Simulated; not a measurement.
# COH2, a composed functional: a self-consistent calculation at fixed positions

Program: an electronic-structure code (development build), plane waves with its own PAW datasets. The system is an isolated atom, molecule or cluster in a periodic box.

## Input

Lengths are in Å, energies in eV and positions fractional. Keys for the starting density, mixing and convergence are left out.

```yaml
crystal:
  lattice:
    - [11.651123, 0.0, 0.0]
    - [0.0, 10.221268, 0.0]
    - [0.0, 0.0, 11.722339]
  atoms:
    - { symbol: C, position: [0.493728259, 0.504549577, 0.47638426] }
    - { symbol: O, position: [0.471544551, 0.480806771, 0.580761576] }
    - { symbol: H, position: [0.421800954, 0.519193229, 0.419238424] }
    - { symbol: H, position: [0.578199046, 0.509583956, 0.44999549] }
kpoints:
  mp_grid: { grid: [1, 1, 1], shift: [0, 0, 0] }
magnetization:
  spin_polarized: false
scf:
  occupations: { method: gaussian, width: 0.0125 }
hamiltonian:
  pseudopotentials: { kind: paw }
  xc:
    exchange: pbe
    correlation: pbe
    exx: { coeff: 0.498, omega: 0.202 }
basis:
  ecutwfc: 420
```

## Result

- Free energy: -848.1627 eV per cell, -212.0407 eV per atom (its zero depends on the PAW datasets)
- Valence electrons: 12
- k-points at the start of the run: 1
- Spin: not polarised

Electrons near each atom are the smooth valence density's integral over a sphere (radii in Å: C 1.06, O 0.95, H 0.66). The spheres may overlap, only waves up to 11 Å⁻¹ are summed, and the values aren't ionic charges.

| Atom | Electrons |
|---|---|
| C 1 | 4.85 |
| O 2 | 5.84 |
| H 3 | 0.89 |
| H 4 | 0.96 |

Long-wave Fourier components of the smooth valence density, as its integral over the cell times exp(-iG·r), in electrons:

| h k l | d, Å | Re | Im |
|---|---|---|---|
| 0 0 1 | 11.722 | -10.7 | 1.79 |
| 1 0 0 | 11.651 | -11.3 | -1.25 |
| 0 1 0 | 10.221 | -11.5 | -0.48 |
| 1 0 1 | 8.264 | 10.5 | -0.71 |
| 1 0 -1 | 8.264 | 9.65 | 2.82 |
| 0 1 1 | 7.704 | 10.7 | -1.32 |
| 0 1 -1 | 7.704 | 9.78 | 2.11 |
| 1 1 0 | 7.684 | 10.8 | 1.68 |
| 1 -1 0 | 7.684 | 11.0 | 0.72 |
| 1 1 1 | 6.426 | -10.4 | 0.22 |
| 1 1 -1 | 6.426 | -8.75 | -3.02 |
| 1 -1 1 | 6.426 | -9.75 | 1.16 |
| 1 -1 -1 | 6.426 | -9.75 | -2.39 |
| 0 0 2 | 5.861 | 7.24 | -2.76 |

This state isn't known to be the ground state.
